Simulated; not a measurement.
# Na2Sb2Pd2, PBE: a self-consistent calculation at fixed positions

Program: an electronic-structure code (development build), plane waves with its own PAW datasets. The cell is a known structure type with other elements put in, then strained and with its atoms displaced. It was generated, and needn't be a real material.

## Input

Lengths are in Å, energies in eV and positions fractional. Keys for the starting density, mixing and convergence are left out.

```yaml
crystal:
  lattice:
    - [-2.087546, 3.768765, 3.852119]
    - [4.394515, 0.103945, 0.028938]
    - [2.257685, 3.737504, -3.722174]
  atoms:
    - { symbol: Na, position: [0.605485, 0.586566, 0.373244] }
    - { symbol: Na, position: [0.246447, 0.701648, 0.743825] }
    - { symbol: Sb, position: [0.656947, 0.347862, 0.063159] }
    - { symbol: Sb, position: [0.012184, 0.321583, 0.358386] }
    - { symbol: Pd, position: [0.193265, 0.968026, 0.215978] }
    - { symbol: Pd, position: [0.801007, 0.993964, 0.822287] }
kpoints:
  mp_grid: { grid: [4, 5, 4], shift: [0.5, 0.5, 0.5] }
magnetization:
  spin_polarized: false
scf:
  occupations: { method: fermi_dirac }
  lower_state_search: "off"
hamiltonian:
  pseudopotentials: { kind: paw }
  xc: pbe
basis:
  ecutwfc: 420
```

## Result

- Free energy: -29888.0984 eV per cell, -4981.3497 eV per atom (its zero depends on the PAW datasets)
- Energy extrapolated to zero smearing: -29888.0673 eV per cell
- Valence electrons: 84
- k-points at the start of the run: 40
- Spin: not polarised

Electrons near each atom are the smooth valence density's integral over a sphere (radii in Å: Na 1.40, Sb 1.40, Pd 1.40). The spheres may overlap, only waves up to 11 Å⁻¹ are summed, and the values aren't ionic charges.

| Atom | Electrons |
|---|---|
| Na 1 | 8.50 |
| Na 2 | 8.33 |
| Sb 3 | 13.45 |
| Sb 4 | 13.48 |
| Pd 5 | 17.47 |
| Pd 6 | 17.35 |

Long-wave Fourier components of the smooth valence density, as its integral over the cell times exp(-iG·r), in electrons:

| h k l | d, Å | Re | Im |
|---|---|---|---|
| 1 0 0 | 5.432 | 9.85 | 6.57 |
| 0 0 1 | 5.247 | 7.86 | -13.3 |
| 0 1 1 | 3.867 | -2.29 | 3.35 |
| 0 1 0 | 3.821 | 8.06 | -4.13 |
| 1 0 -1 | 3.800 | 5.83 | 11.2 |
| 1 -1 -1 | 3.782 | 20.1 | -6.47 |
| 1 0 1 | 3.748 | -16.0 | 6.30 |
| 1 -1 0 | 3.715 | -0.55 | 0.44 |
| 1 1 1 | 2.756 | -19.4 | 12.5 |
| 1 1 0 | 2.749 | 21.1 | -10.1 |
| 2 0 0 | 2.716 | -16.6 | -15.8 |
| 0 1 2 | 2.693 | -16.3 | -12.6 |
| 1 -1 -2 | 2.673 | 24.5 | -13.2 |
| 2 -1 -1 | 2.666 | 13.5 | -10.0 |

This state isn't known to be the ground state.
